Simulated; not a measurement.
# SmAu2In, r2SCAN: a self-consistent calculation at fixed positions

Program: an electronic-structure code (development build), plane waves with its own PAW datasets. The cell is a known structure type with other elements put in, then strained and with its atoms displaced. It was generated, and needn't be a real material.

## Input

Lengths are in Å, energies in eV and positions fractional. Keys for the starting density, mixing and convergence are left out.

```yaml
crystal:
  lattice:
    - [-0.018141, 3.351629, 3.386271]
    - [3.435391, -0.073709, 3.44184]
    - [3.408661, 3.380468, -0.046979]
  atoms:
    - { symbol: Sm, position: [0.98007, 0.047489, 0.001083] }
    - { symbol: Au, position: [0.213051, 0.267745, 0.240236] }
    - { symbol: Au, position: [0.748625, 0.751746, 0.741373] }
    - { symbol: In, position: [0.528015, 0.557889, 0.405617] }
kpoints:
  mp_grid: { grid: [5, 5, 5], shift: [0.0, 0.5, 0.0] }
magnetization:
  spin_polarized: false
scf:
  occupations: { method: fermi_dirac, width: 0.0648 }
  lower_state_search: standard
hamiltonian:
  pseudopotentials: { kind: paw }
  xc: r2scan
basis:
  ecutwfc: 500
```

## Result

- Free energy: -40194.0468 eV per cell, -10048.5117 eV per atom (its zero depends on the PAW datasets)
- Energy extrapolated to zero smearing: -40193.9968 eV per cell
- Valence electrons: 67
- k-points at the start of the run: 63
- Spin: not polarised

Electrons near each atom are the smooth valence density's integral over a sphere (radii in Å: Sm 1.40, Au 1.40, In 1.40). The spheres may overlap, only waves up to 11 Å⁻¹ are summed, and the values aren't ionic charges.

| Atom | Electrons |
|---|---|
| Sm 1 | 13.88 |
| Au 2 | 18.04 |
| Au 3 | 18.03 |
| In 4 | 11.61 |

Long-wave Fourier components of the smooth valence density, as its integral over the cell times exp(-iG·r), in electrons:

| h k l | d, Å | Re | Im |
|---|---|---|---|
| 0 1 0 | 4.013 | 0.31 | 0.18 |
| 0 0 1 | 3.972 | 3.30 | -5.27 |
| 1 0 0 | 3.927 | 4.79 | 3.35 |
| 1 1 1 | 3.900 | -0.43 | -2.65 |
| 1 1 0 | 3.436 | -9.20 | -7.59 |
| 0 1 1 | 3.431 | -8.61 | -0.96 |
| 1 0 1 | 3.401 | -8.12 | -0.05 |
| 0 1 -1 | 2.454 | 29.0 | -9.23 |
| 1 -1 0 | 2.432 | 30.4 | 7.28 |
| 1 2 1 | 2.431 | 30.6 | -3.92 |
| 1 0 -1 | 2.425 | 29.7 | -2.14 |
| 1 1 2 | 2.400 | 29.5 | 5.57 |
| 2 1 1 | 2.382 | 30.0 | 3.17 |
| 1 2 0 | 2.091 | 1.59 | 1.47 |

This state isn't known to be the ground state.
